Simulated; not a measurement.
# O6Rh3LuBa2, r2SCAN: a self-consistent calculation at fixed positions

Program: an electronic-structure code (development build), plane waves with its own PAW datasets. The cell is a known structure type with other elements put in, at an estimated volume. It was generated, and needn't be a real material.

## Input

Lengths are in Å, energies in eV and positions fractional. Keys for the starting density, mixing and convergence are left out.

```yaml
crystal:
  lattice:
    - [3.906745, 0.0, 0.0]
    - [0.0, 3.906745, 0.0]
    - [0.0, 0.0, 12.047128]
  atoms:
    - { symbol: O, position: [0.0, 0.0, 0.1521] }
    - { symbol: O, position: [0.0, 0.0, 0.8479] }
    - { symbol: Rh, position: [0.0, 0.0, 0.3636] }
    - { symbol: Rh, position: [0.0, 0.0, 0.6364] }
    - { symbol: Lu, position: [0.5, 0.5, 0.5] }
    - { symbol: Ba, position: [0.5, 0.5, 0.1957] }
    - { symbol: Ba, position: [0.5, 0.5, 0.8043] }
    - { symbol: Rh, position: [0.0, 0.0, 0.0] }
    - { symbol: O, position: [0.0, 0.5, 0.3816] }
    - { symbol: O, position: [0.5, 0.0, 0.3816] }
    - { symbol: O, position: [0.0, 0.5, 0.6184] }
    - { symbol: O, position: [0.5, 0.0, 0.6184] }
kpoints:
  mp_grid: { grid: [5, 5, 2], shift: [0.5, 0.5, 0.0] }
magnetization:
  spin_polarized: false
scf:
  occupations: { method: fermi_dirac }
  lower_state_search: "off"
hamiltonian:
  pseudopotentials: { kind: paw }
  xc: r2scan
basis:
  ecutwfc: 500
```

## Result

- Free energy: -49335.6203 eV per cell, -4111.3017 eV per atom (its zero depends on the PAW datasets)
- Energy extrapolated to zero smearing: -49335.4175 eV per cell
- Valence electrons: 132
- k-points at the start of the run: 12
- Spin: not polarised

Electrons near each atom are the smooth valence density's integral over a sphere (radii in Å: O 0.95, Rh 1.40, Lu 1.40, Ba 1.40). The spheres may overlap, only waves up to 11 Å⁻¹ are summed, and the values aren't ionic charges.

| Atom | Electrons |
|---|---|
| O 1 | 5.70 |
| O 2 | 5.70 |
| Rh 3 | 16.80 |
| Rh 4 | 16.80 |
| Lu 5 | 22.84 |
| Ba 6 | 7.38 |
| Ba 7 | 7.38 |
| Rh 8 | 16.71 |
| O 9 | 5.79 |
| O 10 | 5.79 |
| O 11 | 5.79 |
| O 12 | 5.79 |

Long-wave Fourier components of the smooth valence density, as its integral over the cell times exp(-iG·r), in electrons:

| h k l | d, Å | Re | Im |
|---|---|---|---|
| 0 0 1 | 12.047 | -33.7 | 0.00 |
| 0 0 2 | 6.024 | 19.7 | 0.00 |
| 0 0 3 | 4.016 | 8.74 | 0.00 |
| 0 1 0 | 3.907 | 18.8 | 0.00 |
| 1 0 0 | 3.907 | 18.8 | 0.00 |
| 0 1 1 | 3.716 | 17.9 | 0.00 |
| 0 1 -1 | 3.716 | 17.9 | 0.00 |
| 1 0 1 | 3.716 | 17.9 | 0.00 |
| 1 0 -1 | 3.716 | 17.9 | 0.00 |
| 0 1 2 | 3.278 | -6.86 | 0.00 |
| 0 1 -2 | 3.278 | -6.86 | 0.00 |
| 1 0 2 | 3.278 | -6.86 | 0.00 |
| 1 0 -2 | 3.278 | -6.86 | 0.00 |
| 0 0 4 | 3.012 | -15.4 | 0.00 |

This state isn't known to be the ground state.
